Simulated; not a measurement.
# LaMg, r2SCAN: a self-consistent calculation at fixed positions

Program: an electronic-structure code (development build), plane waves with its own PAW datasets. The cell matches entry 1539018 of the Crystallography Open Database, at 1.046 times its volume per atom.

## Input

Lengths are in Å, energies in eV and positions fractional. Keys for the starting density, mixing and convergence are left out.

```yaml
crystal:
  lattice:
    - [4.01961606, 0.0, 0.0]
    - [0.0, 4.01961606, 0.0]
    - [0.0, 0.0, 4.01961606]
  atoms:
    - { symbol: La, position: [0.0, 0.0, 0.0] }
    - { symbol: Mg, position: [0.5, 0.5, 0.5] }
kpoints:
  mp_grid: { grid: [5, 5, 5], shift: [0.5, 0.5, 0.5] }
magnetization:
  spin_polarized: false
scf:
  occupations: { method: fermi_dirac }
  lower_state_search: "off"
hamiltonian:
  pseudopotentials: { kind: paw }
  xc: r2scan
basis:
  ecutwfc: 500
```

## Result

- Free energy: -8191.3394 eV per cell, -4095.6697 eV per atom (its zero depends on the PAW datasets)
- Energy extrapolated to zero smearing: -8191.2898 eV per cell
- Valence electrons: 21
- k-points at the start of the run: 10
- Spin: not polarised

Electrons near each atom are the smooth valence density's integral over a sphere (radii in Å: La 1.40, Mg 1.40). The spheres may overlap, only waves up to 11 Å⁻¹ are summed, and the values aren't ionic charges.

| Atom | Electrons |
|---|---|
| La 1 | 8.14 |
| Mg 2 | 8.85 |

Long-wave Fourier components of the smooth valence density, as its integral over the cell times exp(-iG·r), in electrons:

| h k l | d, Å | Re | Im |
|---|---|---|---|
| 0 0 1 | 4.020 | -2.10 | 0.00 |
| 0 1 0 | 4.020 | -2.10 | 0.00 |
| 1 0 0 | 4.020 | -2.10 | 0.00 |
| 0 1 1 | 2.842 | 10.4 | 0.00 |
| 0 1 -1 | 2.842 | 10.4 | 0.00 |
| 1 0 1 | 2.842 | 10.4 | 0.00 |
| 1 0 -1 | 2.842 | 10.4 | 0.00 |
| 1 1 0 | 2.842 | 10.4 | 0.00 |
| 1 -1 0 | 2.842 | 10.4 | 0.00 |
| 1 1 1 | 2.321 | -3.84 | 0.00 |
| 1 1 -1 | 2.321 | -3.84 | 0.00 |
| 1 -1 1 | 2.321 | -3.84 | 0.00 |
| 1 -1 -1 | 2.321 | -3.84 | 0.00 |
| 0 0 2 | 2.010 | 7.29 | 0.00 |

This state isn't known to be the ground state.
